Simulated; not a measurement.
# Ba2F2Br2, a composed functional: a self-consistent calculation at fixed positions

Program: an electronic-structure code (development build), plane waves with its own PAW datasets. The cell is a known structure type with other elements put in, then strained and with its atoms displaced. It was generated, and needn't be a real material.

## Input

Lengths are in Å, energies in eV and positions fractional. Keys for the starting density, mixing and convergence are left out.

```yaml
crystal:
  lattice:
    - [4.568876, -0.011701, -0.057415]
    - [-0.011701, 4.550047, 0.025318]
    - [-0.094406, 0.04163, 7.484621]
  atoms:
    - { symbol: Ba, position: [0.265669, 0.266488, 0.231747] }
    - { symbol: Ba, position: [0.688906, 0.739293, 0.796194] }
    - { symbol: F, position: [0.740984, 0.246891, 0.010394] }
    - { symbol: F, position: [0.257712, 0.720308, 0.009526] }
    - { symbol: Br, position: [0.239204, 0.24811, 0.650692] }
    - { symbol: Br, position: [0.731521, 0.749022, 0.33639] }
kpoints:
  mp_grid: { grid: [4, 4, 3], shift: [0.5, 0.5, 0.0] }
magnetization:
  spin_polarized: false
scf:
  occupations: { method: fermi_dirac, width: 0.0145 }
  lower_state_search: "off"
hamiltonian:
  pseudopotentials: { kind: paw }
  xc: { exchange: { pbe: 0.84, rpbe: 0.16 }, correlation: pbesol }
total_charge: -1
basis:
  ecutwfc: 420
```

## Result

- Free energy: -19128.6981 eV per cell, -3188.1163 eV per atom (its zero depends on the PAW datasets)
- Energy extrapolated to zero smearing: -19128.6963 eV per cell
- Valence electrons: 49
- k-points at the start of the run: 24
- Spin: not polarised

Electrons near each atom are the smooth valence density's integral over a sphere (radii in Å: Ba 1.40, F 0.96, Br 1.40). The spheres may overlap, only waves up to 11 Å⁻¹ are summed, and the values aren't ionic charges.

| Atom | Electrons |
|---|---|
| Ba 1 | 7.43 |
| Ba 2 | 7.42 |
| F 3 | 6.69 |
| F 4 | 6.70 |
| Br 5 | 6.19 |
| Br 6 | 6.19 |

Long-wave Fourier components of the smooth valence density, as its integral over the cell times exp(-iG·r), in electrons:

| h k l | d, Å | Re | Im |
|---|---|---|---|
| 0 0 1 | 7.482 | 10.1 | -1.43 |
| 1 0 0 | 4.568 | -3.75 | -0.42 |
| 0 1 0 | 4.550 | -2.06 | -0.10 |
| 1 0 -1 | 3.943 | 1.35 | 1.72 |
| 0 1 1 | 3.907 | -4.03 | 1.37 |
| 0 1 -1 | 3.869 | 1.60 | 0.72 |
| 1 0 1 | 3.856 | -3.57 | 0.43 |
| 0 0 2 | 3.741 | 0.12 | -0.22 |
| 1 -1 0 | 3.232 | 2.68 | 2.90 |
| 1 1 0 | 3.216 | -2.23 | -0.33 |
| 1 -1 -1 | 2.995 | -11.9 | 0.86 |
| 1 1 -1 | 2.965 | 10.8 | 1.33 |
| 1 1 1 | 2.944 | 14.7 | 0.94 |
| 1 -1 1 | 2.939 | -13.3 | 1.40 |

This state isn't known to be the ground state.
